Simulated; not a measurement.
# Co4, HSE06: a self-consistent calculation at fixed positions

Program: an electronic-structure code (development build), plane waves with its own PAW datasets. The cell is a known structure type with other elements put in, then strained and with its atoms displaced. It was generated, and needn't be a real material.

## Input

Lengths are in Å, energies in eV and positions fractional. Keys for the starting density, mixing and convergence are left out.

```yaml
crystal:
  lattice:
    - [3.072521, 0.013037, -0.002399]
    - [-1.52497, 2.594522, -0.018606]
    - [-0.003659, -0.034876, 4.635718]
  atoms:
    - { symbol: Co, position: [0.012493, 0.962797, 0.954222] }
    - { symbol: Co, position: [0.02309, 0.960157, 0.480353] }
    - { symbol: Co, position: [0.334604, 0.671366, 0.246542] }
    - { symbol: Co, position: [0.675521, 0.275469, 0.746075] }
kpoints:
  mp_grid: { grid: [4, 4, 2], shift: [0, 0, 0] }
magnetization:
  spin_polarized: false
scf:
  occupations: { method: fermi_dirac }
hamiltonian:
  pseudopotentials: { kind: paw }
  xc: hse06
basis:
  ecutwfc: 420
```

## Result

The hybrid ran on the mesh above. Its free energy and density were then corrected to a 7×7×4 mesh, by adding the change that a PBE run showed between the two meshes.

- Free energy: -20486.7209 eV per cell, -5121.6802 eV per atom (its zero depends on the PAW datasets)
- Valence electrons: 68
- k-points at the start of the run: 20
- Spin: not polarised

Electrons near each atom are the smooth valence density's integral over a sphere (radii in Å: Co 1.39). The spheres may overlap, only waves up to 11 Å⁻¹ are summed, and the values aren't ionic charges.

| Atom | Electrons |
|---|---|
| Co 1 | 18.62 |
| Co 2 | 18.60 |
| Co 3 | 18.10 |
| Co 4 | 18.52 |

Long-wave Fourier components of the smooth valence density, as its integral over the cell times exp(-iG·r), in electrons:

| h k l | d, Å | Re | Im |
|---|---|---|---|
| 0 0 1 | 4.635 | -0.55 | 2.38 |
| 1 0 0 | 2.655 | 12.1 | -2.27 |
| 1 -1 0 | 2.635 | 6.41 | -5.00 |
| 0 1 0 | 2.601 | 15.2 | 4.34 |
| 0 0 2 | 2.318 | -2.01 | 7.61 |
| 1 0 -1 | 2.313 | 18.6 | -2.05 |
| 1 -1 1 | 2.297 | 16.0 | -0.14 |
| 1 0 1 | 2.295 | -19.0 | 2.64 |
| 1 -1 -1 | 2.285 | -15.8 | 2.72 |
| 0 1 -1 | 2.283 | -19.9 | -4.84 |
| 0 1 1 | 2.254 | 19.0 | 5.21 |
| 1 0 -2 | 1.754 | 22.6 | -8.99 |
| 1 -1 2 | 1.746 | 27.7 | -0.77 |
| 0 1 -2 | 1.743 | 21.7 | -2.15 |

This state isn't known to be the ground state.
